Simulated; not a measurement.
# O4Se4TiGd3Er, r2SCAN +U: a self-consistent calculation at fixed positions

Program: an electronic-structure code (development build), plane waves with its own PAW datasets. The cell is a crystal's, with a point defect. It was generated, and needn't be a real material.

## Input

Lengths are in Å, energies in eV and positions fractional. Keys for the starting density, mixing and convergence are left out.

```yaml
crystal:
  lattice:
    - [0.000516, 3.792374, -0.000317]
    - [7.962512, -1.895105, -0.000972]
    - [-3.449654, 1.896439, -8.640033]
  atoms:
    - { symbol: O, position: [0.308749, 0.039235, 0.408251] }
    - { symbol: O, position: [0.682005, 0.958223, 0.587157] }
    - { symbol: Se, position: [0.637695, 0.230998, 0.981264] }
    - { symbol: Se, position: [0.381222, 0.771652, 0.013497] }
    - { symbol: Se, position: [0.11065, 0.600483, 0.367252] }
    - { symbol: Se, position: [0.875566, 0.403741, 0.633817] }
    - { symbol: Ti, position: [0.998186, 0.995759, 0.9954] }
    - { symbol: Gd, position: [0.482559, 0.276977, 0.324354] }
    - { symbol: Gd, position: [0.528689, 0.713518, 0.666175] }
    - { symbol: O, position: [0.946236, 0.118886, 0.22241] }
    - { symbol: O, position: [0.0481, 0.883347, 0.783666] }
    - { symbol: Gd, position: [0.774271, 0.877568, 0.322225] }
    - { symbol: Er, position: [0.216911, 0.118302, 0.671803] }
kpoints:
  mp_grid: { grid: [5, 3, 2], shift: [0.5, 0.0, 0.5] }
magnetization:
  spin_polarized: false
scf:
  occupations: { method: cold, width: 0.1336 }
hamiltonian:
  pseudopotentials: { kind: paw }
  xc: r2scan
  hubbard:
    projectors: all-electron-ortho-atomic
    sites:
      - { species: Er, l: f, u_eff: 5.04 }
      - { species: Gd, l: f, u_eff: 6.63 }
      - { species: Ti, l: d, u_eff: 6.23 }
total_charge: 2
basis:
  ecutwfc: 500
```

## Result

- Free energy: -66833.1576 eV per cell, -5141.0121 eV per atom (its zero depends on the PAW datasets)
- Energy extrapolated to zero smearing: -66833.1522 eV per cell
- Valence electrons: 174
- k-points at the start of the run: 15
- Spin: not polarised

Electrons near each atom are the smooth valence density's integral over a sphere (radii in Å: O 0.95, Se 1.40, Ti 1.40, Gd 1.40, Er 1.40). The spheres may overlap, only waves up to 11 Å⁻¹ are summed, and the values aren't ionic charges.

| Atom | Electrons |
|---|---|
| O 1 | 5.70 |
| O 2 | 5.69 |
| Se 3 | 14.90 |
| Se 4 | 14.94 |
| Se 5 | 14.86 |
| Se 6 | 14.85 |
| Ti 7 | 11.09 |
| Gd 8 | 15.75 |
| Gd 9 | 15.72 |
| O 10 | 5.75 |
| O 11 | 5.77 |
| Gd 12 | 15.73 |
| Er 13 | 19.85 |

Eigenvalues of the Hubbard occupation matrices (for one spin):

- Ti 7 3d: 0.06 0.12 0.12 0.33 0.43
- Gd 8 4f: 0.00 0.00 0.01 0.65 1.00 1.00 1.00
- Gd 9 4f: 0.00 0.00 0.01 0.67 1.00 1.00 1.00
- Gd 12 4f: 0.00 0.01 0.01 0.60 1.00 1.00 1.00
- Er 13 4f: 0.02 0.65 1.00 1.00 1.00 1.00 1.00

Long-wave Fourier components of the smooth valence density, as its integral over the cell times exp(-iG·r), in electrons:

| h k l | d, Å | Re | Im |
|---|---|---|---|
| 0 0 1 | 8.640 | -19.4 | 3.51 |
| 0 1 0 | 7.395 | 29.9 | -2.03 |
| 0 1 -1 | 7.058 | 12.7 | -1.08 |
| 0 1 1 | 4.807 | 13.0 | 2.96 |
| 0 1 -2 | 4.533 | 6.87 | 4.04 |
| 0 0 2 | 4.320 | -5.72 | -2.96 |
| 0 2 -1 | 3.974 | -23.5 | 2.32 |
| 0 2 0 | 3.698 | -18.3 | -4.61 |
| 1 0 0 | 3.663 | -3.94 | -1.07 |
| 1 -1 1 | 3.662 | -5.67 | 6.67 |
| 0 2 -2 | 3.529 | 3.93 | 4.03 |
| 1 0 1 | 3.528 | -0.97 | 3.48 |
| 1 -1 0 | 3.527 | -1.41 | -2.95 |
| 0 1 2 | 3.243 | -4.31 | 1.46 |

A later search on this cell and these settings reached a state 1.1 meV per atom lower, so the state above isn't the ground state.
